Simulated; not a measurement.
# N4Be3Ca2, PBE: a self-consistent calculation at fixed positions

Program: an electronic-structure code (development build), plane waves with its own PAW datasets. The cell is a crystal's, with a point defect. It was generated, and needn't be a real material.

## Input

Lengths are in Å, energies in eV and positions fractional. Keys for the starting density, mixing and convergence are left out.

```yaml
crystal:
  lattice:
    - [-2.858078, 2.701552, 3.526604]
    - [2.88884, -2.527017, 3.410379]
    - [2.73747, 2.406408, -3.385511]
  atoms:
    - { symbol: "N", position: [0.338877, 0.840435, 0.16065] }
    - { symbol: "N", position: [0.824171, 0.661442, 0.492591] }
    - { symbol: "N", position: [0.666662, 0.160745, 0.815665] }
    - { symbol: "N", position: [0.170982, 0.342194, 0.497417] }
    - { symbol: Be, position: [0.383994, 0.10823, 0.492709] }
    - { symbol: Be, position: [0.121407, 0.615576, 0.739487] }
    - { symbol: Be, position: [0.62718, 0.880085, 0.495189] }
    - { symbol: Ca, position: [0.269209, 0.254035, 0.013662] }
    - { symbol: Ca, position: [0.753399, 0.761167, 0.993704] }
kpoints:
  mp_grid: { grid: [4, 4, 5], shift: [0.5, 0.0, 0.5] }
magnetization:
  spin_polarized: false
scf:
  occupations: { method: fermi_dirac }
  lower_state_search: "off"
hamiltonian:
  pseudopotentials: { kind: paw }
  xc: pbe
basis:
  ecutwfc: 420
```

## Result

- Free energy: -5452.1820 eV per cell, -605.7980 eV per atom (its zero depends on the PAW datasets)
- Energy extrapolated to zero smearing: -5452.1238 eV per cell
- Valence electrons: 46
- k-points at the start of the run: 40
- Spin: not polarised

Electrons near each atom are the smooth valence density's integral over a sphere (radii in Å: N 1.02, Be 1.31, Ca 1.40). The spheres may overlap, only waves up to 11 Å⁻¹ are summed, and the values aren't ionic charges.

| Atom | Electrons |
|---|---|
| N 1 | 5.20 |
| N 2 | 4.92 |
| N 3 | 4.96 |
| N 4 | 4.78 |
| Be 5 | 4.66 |
| Be 6 | 4.33 |
| Be 7 | 4.68 |
| Ca 8 | 8.58 |
| Ca 9 | 8.57 |

Long-wave Fourier components of the smooth valence density, as its integral over the cell times exp(-iG·r), in electrons:

| h k l | d, Å | Re | Im |
|---|---|---|---|
| 0 1 0 | 4.389 | 1.17 | 0.88 |
| 1 0 -1 | 4.343 | 1.34 | -1.28 |
| 1 0 0 | 4.215 | -1.95 | -0.46 |
| 0 1 -1 | 4.007 | 0.63 | 0.78 |
| 1 -1 0 | 3.865 | 8.23 | -0.09 |
| 0 0 1 | 3.694 | 7.07 | 0.49 |
| 1 1 -1 | 3.465 | 5.38 | 0.20 |
| 1 -1 -1 | 2.811 | 4.63 | 0.74 |
| 2 0 -1 | 2.623 | -13.2 | 1.83 |
| 1 1 0 | 2.587 | -13.9 | 1.46 |
| 1 -1 1 | 2.550 | 3.75 | -1.11 |
| 0 2 -1 | 2.539 | -13.5 | 1.09 |
| 1 1 -2 | 2.472 | -12.9 | 0.25 |
| 2 -1 -1 | 2.373 | -8.35 | 0.43 |

This state isn't known to be the ground state.
